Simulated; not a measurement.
# Al2TbNi3, RPBE: a self-consistent calculation at fixed positions

Program: an electronic-structure code (development build), plane waves with its own PAW datasets. The cell is a known structure type with other elements put in, then strained and with its atoms displaced. It was generated, and needn't be a real material.

## Input

Lengths are in Å, energies in eV and positions fractional. Keys for the starting density, mixing and convergence are left out.

```yaml
crystal:
  lattice:
    - [2.450627, 4.191063, 0.05422]
    - [-2.436731, 4.18304, 0.03498]
    - [0.015631, 0.041839, 3.936008]
  atoms:
    - { symbol: Al, position: [0.33491, 0.320208, 0.012125] }
    - { symbol: Al, position: [0.672285, 0.667255, 0.001164] }
    - { symbol: Tb, position: [0.007258, 0.992258, 0.982058] }
    - { symbol: Ni, position: [0.517377, 0.512643, 0.502544] }
    - { symbol: Ni, position: [0.50475, 0.012945, 0.484976] }
    - { symbol: Ni, position: [0.998591, 0.501224, 0.492245] }
kpoints:
  mp_grid: { grid: [4, 4, 5], shift: [0.0, 0.5, 0.0] }
magnetization:
  spin_polarized: false
scf:
  occupations: { method: fermi_dirac }
  lower_state_search: "off"
hamiltonian:
  pseudopotentials: { kind: paw }
  xc: rpbe
basis:
  ecutwfc: 420
```

## Result

- Free energy: -28566.9897 eV per cell, -4761.1649 eV per atom (its zero depends on the PAW datasets)
- Energy extrapolated to zero smearing: -28566.5697 eV per cell
- Valence electrons: 79
- k-points at the start of the run: 40
- Spin: not polarised

Electrons near each atom are the smooth valence density's integral over a sphere (radii in Å: Al 1.40, Tb 1.40, Ni 1.38). The spheres may overlap, only waves up to 11 Å⁻¹ are summed, and the values aren't ionic charges.

| Atom | Electrons |
|---|---|
| Al 1 | 2.80 |
| Al 2 | 2.85 |
| Tb 3 | 17.13 |
| Ni 4 | 18.09 |
| Ni 5 | 18.13 |
| Ni 6 | 18.11 |

Long-wave Fourier components of the smooth valence density, as its integral over the cell times exp(-iG·r), in electrons:

| h k l | d, Å | Re | Im |
|---|---|---|---|
| 1 0 0 | 4.227 | -2.35 | 1.67 |
| 0 1 0 | 4.215 | -2.37 | 0.74 |
| 1 1 0 | 4.186 | -2.78 | -1.19 |
| 0 0 1 | 3.935 | -29.3 | -0.49 |
| 1 0 1 | 2.906 | 24.1 | -0.78 |
| 1 1 1 | 2.898 | 24.4 | 4.52 |
| 0 1 1 | 2.882 | 24.0 | 0.91 |
| 0 1 -1 | 2.871 | 24.3 | 0.00 |
| 1 0 -1 | 2.855 | 23.8 | -4.14 |
| 1 1 -1 | 2.837 | 23.7 | -2.33 |
| 1 -1 0 | 2.444 | -2.24 | -2.13 |
| 2 1 0 | 2.427 | -1.86 | 1.33 |
| 1 2 0 | 2.420 | -1.62 | 5.95 |
| 2 0 0 | 2.113 | 40.8 | -3.58 |

This state isn't known to be the ground state.
